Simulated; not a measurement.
# SiEuO4Li2, PBE: a self-consistent calculation at fixed positions

Program: an electronic-structure code (development build), plane waves with its own PAW datasets. The cell is a known structure type with other elements put in, then strained and with its atoms displaced. It was generated, and needn't be a real material.

## Input

Lengths are in Å, energies in eV and positions fractional. Keys for the starting density, mixing and convergence are left out.

```yaml
crystal:
  lattice:
    - [-2.436564, 2.58043, 3.358786]
    - [2.552267, -2.343361, 3.264347]
    - [2.366653, 2.27345, -3.174314]
  atoms:
    - { symbol: Si, position: [0.999348, 0.998809, 0.990909], spin: 0.0 }
    - { symbol: Eu, position: [0.515092, 0.509725, 0.015472], spin: 7.0 }
    - { symbol: O, position: [0.338075, 0.351042, 0.390273], spin: 0.0 }
    - { symbol: O, position: [0.672492, 0.052379, 0.986633], spin: 0.0 }
    - { symbol: O, position: [0.93738, 0.947781, 0.618533], spin: 0.0 }
    - { symbol: O, position: [0.020913, 0.64547, 0.974265], spin: 0.0 }
    - { symbol: Li, position: [0.770251, 0.279336, 0.513713], spin: 0.0 }
    - { symbol: Li, position: [0.261631, 0.76218, 0.510671], spin: 0.0 }
kpoints:
  mp_grid: { grid: [5, 5, 5], shift: [0.0, 0.0, 0.0] }
magnetization:
  spin_polarized: true
scf:
  occupations: { method: tetrahedron }
  lower_state_search: "off"
hamiltonian:
  pseudopotentials: { kind: paw }
  xc: pbe
basis:
  ecutwfc: 420
```

## Result

- Free energy: -12090.8991 eV per cell, -1511.3624 eV per atom (its zero depends on the PAW datasets)
- Valence electrons: 51
- k-points at the start of the run: 63
- Spin: collinear
- Total spin moment of the cell: about 7.0 μB

Electrons near each atom are the smooth valence density's integral over a sphere (radii in Å: Si 1.40, Eu 1.40, O 0.95, Li 1.40). The spheres may overlap, only waves up to 11 Å⁻¹ are summed, and the values aren't ionic charges. The spin moments are the program's own, from other spheres that don't overlap.

| Atom | Electrons | Spin moment, μB |
|---|---|---|
| Si 1 | 7.69 | 0.00 |
| Eu 2 | 15.11 | 6.53 |
| O 3 | 5.83 | -0.01 |
| O 4 | 5.90 | -0.01 |
| O 5 | 6.01 | -0.01 |
| O 6 | 5.87 | -0.01 |
| Li 7 | 4.33 | 0.00 |
| Li 8 | 4.05 | 0.00 |

Long-wave Fourier components of the smooth valence density, as the integral over the cell of the density times exp(-iG·r), in electrons:

| h k l | d, Å | Re | Im |
|---|---|---|---|
| 1 0 0 | 4.052 | -5.38 | 2.68 |
| 0 1 0 | 4.016 | -6.97 | 0.72 |
| 1 0 -1 | 3.874 | -4.63 | 0.09 |
| 0 1 -1 | 3.774 | -5.13 | -1.33 |
| 1 -1 0 | 3.503 | 11.2 | 0.14 |
| 0 0 1 | 3.398 | 10.5 | 0.77 |
| 1 1 -1 | 3.303 | 3.85 | -0.14 |
| 1 1 0 | 2.467 | 10.7 | 11.6 |
| 1 -1 -1 | 2.457 | 0.15 | 0.84 |
| 2 0 -1 | 2.437 | 11.9 | -13.5 |
| 1 -1 1 | 2.421 | 0.59 | -2.06 |
| 0 2 -1 | 2.371 | 10.6 | -14.1 |
| 1 1 -2 | 2.281 | 11.1 | 12.1 |
| 2 -1 0 | 2.119 | -8.40 | -5.86 |

This state isn't known to be the ground state.
